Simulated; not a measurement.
# Cl9Mn3Cs3, a composed functional: a self-consistent calculation at fixed positions

Program: an electronic-structure code (development build), plane waves with its own PAW datasets. The cell matches entry 2106968 of the Crystallography Open Database, at 0.992 times its volume per atom.

## Input

Lengths are in Å, energies in eV and positions fractional. Keys for the starting density, mixing and convergence are left out.

```yaml
crystal:
  lattice:
    - [3.63479613, 2.0985488, 9.13435737]
    - [-3.63479613, 2.0985488, 9.13435737]
    - [0.0, -4.1970976, 9.13435737]
  atoms:
    - { symbol: Cl, position: [0.0069, 0.0069, 0.4887] }
    - { symbol: Cl, position: [0.4887, 0.0069, 0.0069] }
    - { symbol: Cl, position: [0.0069, 0.4887, 0.0069] }
    - { symbol: Cl, position: [0.2179, 0.2179, 0.7355] }
    - { symbol: Cl, position: [0.7355, 0.2179, 0.2179] }
    - { symbol: Cl, position: [0.2179, 0.7355, 0.2179] }
    - { symbol: Mn, position: [0.116, 0.116, 0.116] }
    - { symbol: Mn, position: [0.9998, 0.9998, 0.9998] }
    - { symbol: Cs, position: [0.7184, 0.7184, 0.7184] }
    - { symbol: Cl, position: [0.7869, 0.7869, 0.2543] }
    - { symbol: Cl, position: [0.2543, 0.7869, 0.7869] }
    - { symbol: Cl, position: [0.7869, 0.2543, 0.7869] }
    - { symbol: Cs, position: [0.4968, 0.4968, 0.4968] }
    - { symbol: Mn, position: [0.8841, 0.8841, 0.8841] }
    - { symbol: Cs, position: [0.2817, 0.2817, 0.2817] }
kpoints:
  mp_grid: { grid: [3, 3, 3], shift: [0.0, 0.0, 0.0] }
magnetization:
  spin_polarized: false
scf:
  occupations: { method: fermi_dirac }
  lower_state_search: "off"
hamiltonian:
  pseudopotentials: { kind: paw }
  xc: { exchange: r2scan, correlation: pbe }
total_charge: 2
basis:
  ecutwfc: 500
```

## Result

- Free energy: -38546.4425 eV per cell, -2569.7628 eV per atom (its zero depends on the PAW datasets)
- Energy extrapolated to zero smearing: -38546.0694 eV per cell
- Valence electrons: 133
- k-points at the start of the run: 6
- Spin: not polarised

Electrons near each atom are the smooth valence density's integral over a sphere (radii in Å: Cl 1.28, Mn 1.40, Cs 1.40). The spheres may overlap, only waves up to 11 Å⁻¹ are summed, and the values aren't ionic charges.

| Atom | Electrons |
|---|---|
| Cl 1 | 6.18 |
| Cl 2 | 6.18 |
| Cl 3 | 6.18 |
| Cl 4 | 6.15 |
| Cl 5 | 6.15 |
| Cl 6 | 6.15 |
| Mn 7 | 13.82 |
| Mn 8 | 13.84 |
| Cs 9 | 6.66 |
| Cl 10 | 6.16 |
| Cl 11 | 6.16 |
| Cl 12 | 6.16 |
| Cs 13 | 6.67 |
| Mn 14 | 13.76 |
| Cs 15 | 6.66 |

Long-wave Fourier components of the smooth valence density, as its integral over the cell times exp(-iG·r), in electrons:

| h k l | d, Å | Re | Im |
|---|---|---|---|
| 1 1 1 | 9.134 | -2.27 | -0.08 |
| 0 1 0 | 6.136 | 34.3 | -1.19 |
| 1 0 0 | 6.136 | 34.3 | -1.19 |
| 0 0 1 | 6.136 | 34.3 | -1.19 |
| 1 0 1 | 5.721 | 16.7 | 0.16 |
| 0 1 1 | 5.721 | 16.7 | 0.16 |
| 1 1 0 | 5.721 | 16.7 | 0.16 |
| 1 1 2 | 4.636 | -10.8 | 1.97 |
| 2 1 1 | 4.636 | -10.8 | 1.97 |
| 1 2 1 | 4.636 | -10.8 | 1.97 |
| 2 2 2 | 4.567 | 3.75 | 0.21 |
| 1 2 2 | 4.134 | -11.3 | 0.75 |
| 2 1 2 | 4.134 | -11.3 | 0.75 |
| 2 2 1 | 4.134 | -11.3 | 0.75 |

This state isn't known to be the ground state.
